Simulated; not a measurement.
# Li3Ca3Si3, HSE06: a self-consistent calculation at fixed positions

Program: an electronic-structure code (development build), plane waves with its own PAW datasets. The cell is a known structure type with other elements put in, at an estimated volume. It was generated, and needn't be a real material.

## Input

Lengths are in Å, energies in eV and positions fractional. Keys for the starting density, mixing and convergence are left out.

```yaml
crystal:
  lattice:
    - [3.497812, 6.058388, 0.0]
    - [-3.497812, 6.058388, 0.0]
    - [0.0, 0.0, 3.842999]
  atoms:
    - { symbol: Li, position: [0.248, 0.752, 0.0] }
    - { symbol: Li, position: [0.752, 0.0, 0.0] }
    - { symbol: Li, position: [0.0, 0.248, 0.0] }
    - { symbol: Ca, position: [0.58, 0.42, 0.5] }
    - { symbol: Ca, position: [0.42, 0.0, 0.5] }
    - { symbol: Ca, position: [0.0, 0.58, 0.5] }
    - { symbol: Si, position: [0.0, 0.0, 0.5] }
    - { symbol: Si, position: [0.3333, 0.3334, 0.0] }
    - { symbol: Si, position: [0.6667, 0.6666, 0.0] }
kpoints:
  mp_grid: { grid: [2, 2, 3], shift: [0, 0, 0] }
magnetization:
  spin_polarized: false
scf:
  occupations: { method: fermi_dirac }
hamiltonian:
  pseudopotentials: { kind: paw }
  xc: hse06
basis:
  ecutwfc: 420
```

## Result

The hybrid ran on the mesh above. Its free energy and density were then corrected to a 3×3×5 mesh, by adding the change that a PBE run showed between the two meshes.

- Free energy: -7977.3944 eV per cell, -886.3772 eV per atom (its zero depends on the PAW datasets)
- Valence electrons: 51
- k-points at the start of the run: 6
- Spin: not polarised

Electrons near each atom are the smooth valence density's integral over a sphere (radii in Å: Li 1.40, Ca 1.40, Si 1.40). The spheres may overlap, only waves up to 11 Å⁻¹ are summed, and the values aren't ionic charges.

| Atom | Electrons |
|---|---|
| Li 1 | 2.95 |
| Li 2 | 2.95 |
| Li 3 | 2.95 |
| Ca 4 | 8.61 |
| Ca 5 | 8.61 |
| Ca 6 | 8.61 |
| Si 7 | 3.20 |
| Si 8 | 3.35 |
| Si 9 | 3.35 |

Long-wave Fourier components of the smooth valence density, as the integral over the cell of the density times exp(-iG·r), in electrons:

| h k l | d, Å | Re | Im |
|---|---|---|---|
| 0 1 0 | 6.058 | -3.68 | 0.00 |
| 1 0 0 | 6.058 | -3.68 | 0.00 |
| 1 1 0 | 6.058 | -3.68 | 0.00 |
| 0 0 1 | 3.843 | -11.7 | 0.00 |
| 1 -1 0 | 3.498 | -4.84 | -7.37 |
| 1 2 0 | 3.498 | -4.84 | -7.37 |
| 2 1 0 | 3.498 | -4.84 | 7.37 |
| 0 1 1 | 3.245 | 3.71 | 0.00 |
| 0 1 -1 | 3.245 | 3.71 | 0.00 |
| 1 0 1 | 3.245 | 3.71 | 0.00 |
| 1 0 -1 | 3.245 | 3.71 | 0.00 |
| 1 1 1 | 3.245 | 3.71 | 0.00 |
| 1 1 -1 | 3.245 | 3.71 | 0.00 |
| 0 2 0 | 3.029 | 9.78 | 0.00 |

This state isn't known to be the ground state.
